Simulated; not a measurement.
# Pr4Pd4Sn4, PBE: a self-consistent calculation at fixed positions

Program: an electronic-structure code (development build), plane waves with its own PAW datasets. The cell matches entry 1522795 of the Crystallography Open Database, at 1.037 times its volume per atom.

## Input

Lengths are in Å, energies in eV and positions fractional. Keys for the starting density, mixing and convergence are left out.

```yaml
crystal:
  lattice:
    - [7.565646, 0.0, 0.0]
    - [0.0, 4.736752, 0.0]
    - [0.0, 0.0, 8.075757]
  atoms:
    - { symbol: Pr, position: [0.0, 0.25, 0.7] }
    - { symbol: Pr, position: [0.5, 0.75, 0.2] }
    - { symbol: Pr, position: [0.5, 0.25, 0.8] }
    - { symbol: Pr, position: [0.0, 0.75, 0.3] }
    - { symbol: Pd, position: [0.199, 0.25, 0.09] }
    - { symbol: Pd, position: [0.301, 0.75, 0.59] }
    - { symbol: Pd, position: [0.699, 0.25, 0.41] }
    - { symbol: Pd, position: [0.801, 0.75, 0.91] }
    - { symbol: Sn, position: [0.301, 0.25, 0.41] }
    - { symbol: Sn, position: [0.199, 0.75, 0.91] }
    - { symbol: Sn, position: [0.801, 0.25, 0.09] }
    - { symbol: Sn, position: [0.699, 0.75, 0.59] }
kpoints:
  mp_grid: { grid: [3, 4, 3], shift: [0.5, 0.5, 0.5] }
magnetization:
  spin_polarized: false
scf:
  occupations: { method: fermi_dirac }
  lower_state_search: "off"
hamiltonian:
  pseudopotentials: { kind: paw }
  xc: pbe
basis:
  ecutwfc: 420
```

## Result

- Free energy: -79734.6635 eV per cell, -6644.5553 eV per atom (its zero depends on the PAW datasets)
- Energy extrapolated to zero smearing: -79733.7657 eV per cell
- Valence electrons: 180
- k-points at the start of the run: 8
- Spin: not polarised

Electrons near each atom are the smooth valence density's integral over a sphere (radii in Å: Pr 1.40, Pd 1.40, Sn 1.40). The spheres may overlap, only waves up to 11 Å⁻¹ are summed, and the values aren't ionic charges.

| Atom | Electrons |
|---|---|
| Pr 1 | 10.37 |
| Pr 2 | 10.37 |
| Pr 3 | 10.37 |
| Pr 4 | 10.37 |
| Pd 5 | 17.28 |
| Pd 6 | 17.28 |
| Pd 7 | 17.28 |
| Pd 8 | 17.28 |
| Sn 9 | 12.37 |
| Sn 10 | 12.37 |
| Sn 11 | 12.37 |
| Sn 12 | 12.37 |

Long-wave Fourier components of the smooth valence density, as its integral over the cell times exp(-iG·r), in electrons:

| h k l | d, Å | Re | Im |
|---|---|---|---|
| 1 0 1 | 5.521 | 17.1 | 0.00 |
| 1 0 -1 | 5.521 | 17.1 | 0.00 |
| 0 1 1 | 4.086 | -22.2 | 0.00 |
| 0 1 -1 | 4.086 | 22.2 | 0.00 |
| 0 0 2 | 4.038 | 15.8 | 0.00 |
| 2 0 0 | 3.783 | -45.4 | 0.00 |
| 1 1 1 | 3.595 | -12.2 | 0.00 |
| 1 1 -1 | 3.595 | -12.2 | 0.00 |
| 1 -1 1 | 3.595 | 12.2 | 0.00 |
| 1 -1 -1 | 3.595 | 12.2 | 0.00 |
| 1 0 2 | 3.562 | -13.1 | 0.00 |
| 1 0 -2 | 3.562 | 13.1 | 0.00 |
| 2 0 1 | 3.426 | -4.72 | 0.00 |
| 2 0 -1 | 3.426 | 4.72 | 0.00 |

This state isn't known to be the ground state.
